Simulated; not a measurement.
# O2CoLi, a composed functional: a self-consistent calculation at fixed positions

Program: an electronic-structure code (development build), plane waves with its own PAW datasets. The cell is strained, with displaced atoms. It was generated, and needn't be a real material.

## Input

Lengths are in Å, energies in eV and positions fractional. Keys for the starting density, mixing and convergence are left out.

```yaml
crystal:
  lattice:
    - [1.41519, 2.427225, 0.016494]
    - [-1.396537, 2.416456, 0.007526]
    - [0.008706, -1.591483, 4.688289]
  atoms:
    - { symbol: O, position: [0.22185, 0.204959, 0.664702] }
    - { symbol: O, position: [0.769845, 0.777395, 0.320862] }
    - { symbol: Co, position: [0.06466, 0.944741, 0.999625], spin: 3.0 }
    - { symbol: Li, position: [0.539397, 0.473872, 0.499559] }
kpoints:
  mp_grid: { grid: [5, 5, 2], shift: [0, 0, 0] }
magnetization:
  spin_polarized: true
scf:
  occupations: { method: fermi_dirac }
hamiltonian:
  pseudopotentials: { kind: paw }
  xc:
    exchange: pbe
    correlation: pbe
    exx: { coeff: 0.167, omega: 0.334 }
basis:
  ecutwfc: 420
```

## Result

The hybrid ran on the mesh above. Its free energy and density were then corrected to a 7×7×4 mesh, by adding the change that a PBE run showed between the two meshes.

- Free energy: -6461.4918 eV per cell, -1615.3729 eV per atom (its zero depends on the PAW datasets)
- Valence electrons: 32
- k-points at the start of the run: 26
- Spin: collinear
- Total spin moment of the cell: about 4.2 μB

Electrons near each atom are the smooth valence density's integral over a sphere (radii in Å: O 0.95, Co 1.39, Li 1.40). The spheres may overlap, only waves up to 11 Å⁻¹ are summed, and the values aren't ionic charges. The spin moments are the program's own, from other spheres that don't overlap.

| Atom | Electrons | Spin moment, μB |
|---|---|---|
| O 1 | 5.61 | 0.55 |
| O 2 | 5.62 | 0.53 |
| Co 3 | 16.18 | 2.76 |
| Li 4 | 6.14 | 0.01 |

Long-wave Fourier components of the smooth valence density, as its integral over the cell times exp(-iG·r), in electrons:

| h k l | d, Å | Re | Im |
|---|---|---|---|
| 0 0 1 | 4.696 | 7.14 | -0.20 |
| 1 0 0 | 2.408 | 9.48 | -3.87 |
| 0 1 0 | 2.388 | 10.2 | 3.52 |
| 1 1 -1 | 2.383 | 9.92 | -0.49 |
| 0 0 2 | 2.348 | 8.36 | -0.31 |
| 1 0 -1 | 2.298 | 4.57 | -4.51 |
| 1 1 0 | 2.297 | 5.59 | -1.32 |
| 0 1 -1 | 2.292 | 4.77 | 3.79 |
| 1 0 1 | 2.015 | 15.2 | -3.80 |
| 0 1 1 | 1.996 | 14.9 | 3.95 |
| 1 1 -2 | 1.986 | 15.8 | -0.78 |
| 1 1 1 | 1.846 | 11.5 | 0.13 |
| 0 1 -2 | 1.838 | 10.6 | 2.65 |
| 1 0 -2 | 1.835 | 10.6 | -3.43 |

This state isn't known to be the ground state.
